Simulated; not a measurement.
# Nb4Se8Ga, PBE: a self-consistent calculation at fixed positions

Program: an electronic-structure code (development build), plane waves with its own PAW datasets. The cell matches entry 1008802 of the Crystallography Open Database, at 1.002 times its volume per atom.

## Input

Lengths are in Å, energies in eV and positions fractional. Keys for the starting density, mixing and convergence are left out.

```yaml
crystal:
  lattice:
    - [0.0, 5.213238, 5.213238]
    - [5.213238, 0.0, 5.213238]
    - [5.213238, 5.213238, 0.0]
  atoms:
    - { symbol: Nb, position: [0.3969, 0.3969, 0.3969] }
    - { symbol: Nb, position: [0.8093, 0.3969, 0.3969] }
    - { symbol: Nb, position: [0.3969, 0.3969, 0.8093] }
    - { symbol: Nb, position: [0.3969, 0.8093, 0.3969] }
    - { symbol: Se, position: [0.6357, 0.6357, 0.6357] }
    - { symbol: Se, position: [0.0929, 0.6357, 0.6357] }
    - { symbol: Se, position: [0.6357, 0.6357, 0.0929] }
    - { symbol: Se, position: [0.6357, 0.0929, 0.6357] }
    - { symbol: Se, position: [0.1344, 0.1344, 0.1344] }
    - { symbol: Se, position: [0.5968, 0.1344, 0.1344] }
    - { symbol: Se, position: [0.1344, 0.1344, 0.5968] }
    - { symbol: Se, position: [0.1344, 0.5968, 0.1344] }
    - { symbol: Ga, position: [0.0, 0.0, 0.0] }
kpoints:
  mp_grid: { grid: [3, 3, 3], shift: [0.0, 0.0, 0.0] }
magnetization:
  spin_polarized: false
scf:
  occupations: { method: fermi_dirac }
  lower_state_search: "off"
hamiltonian:
  pseudopotentials: { kind: paw }
  xc: pbe
basis:
  ecutwfc: 420
```

## Result

- Free energy: -65755.5446 eV per cell, -5058.1188 eV per atom (its zero depends on the PAW datasets)
- Energy extrapolated to zero smearing: -65755.4400 eV per cell
- Valence electrons: 193
- k-points at the start of the run: 4
- Spin: not polarised

Electrons near each atom are the smooth valence density's integral over a sphere (radii in Å: Nb 1.40, Se 1.40, Ga 1.40). The spheres may overlap, only waves up to 11 Å⁻¹ are summed, and the values aren't ionic charges.

| Atom | Electrons |
|---|---|
| Nb 1 | 11.40 |
| Nb 2 | 11.40 |
| Nb 3 | 11.40 |
| Nb 4 | 11.40 |
| Se 5 | 15.21 |
| Se 6 | 15.21 |
| Se 7 | 15.21 |
| Se 8 | 15.21 |
| Se 9 | 15.14 |
| Se 10 | 15.14 |
| Se 11 | 15.14 |
| Se 12 | 15.14 |
| Ga 13 | 12.16 |

Long-wave Fourier components of the smooth valence density, as its integral over the cell times exp(-iG·r), in electrons:

| h k l | d, Å | Re | Im |
|---|---|---|---|
| 0 0 1 | 6.020 | -9.92 | -8.91 |
| 0 1 0 | 6.020 | -9.92 | -8.91 |
| 1 0 0 | 6.020 | -9.92 | -8.91 |
| 1 1 1 | 6.020 | -9.92 | 8.91 |
| 0 1 1 | 5.213 | 8.42 | 0.00 |
| 1 0 1 | 5.213 | 8.42 | 0.00 |
| 1 1 0 | 5.213 | 8.42 | 0.00 |
| 0 1 -1 | 3.686 | 13.8 | 0.00 |
| 1 0 -1 | 3.686 | 13.8 | 0.00 |
| 1 1 2 | 3.686 | 13.8 | 0.00 |
| 1 2 1 | 3.686 | 13.8 | 0.00 |
| 1 -1 0 | 3.686 | 13.8 | 0.00 |
| 2 1 1 | 3.686 | 13.8 | 0.00 |
| 1 1 -1 | 3.144 | 15.7 | 9.93 |

This state isn't known to be the ground state.
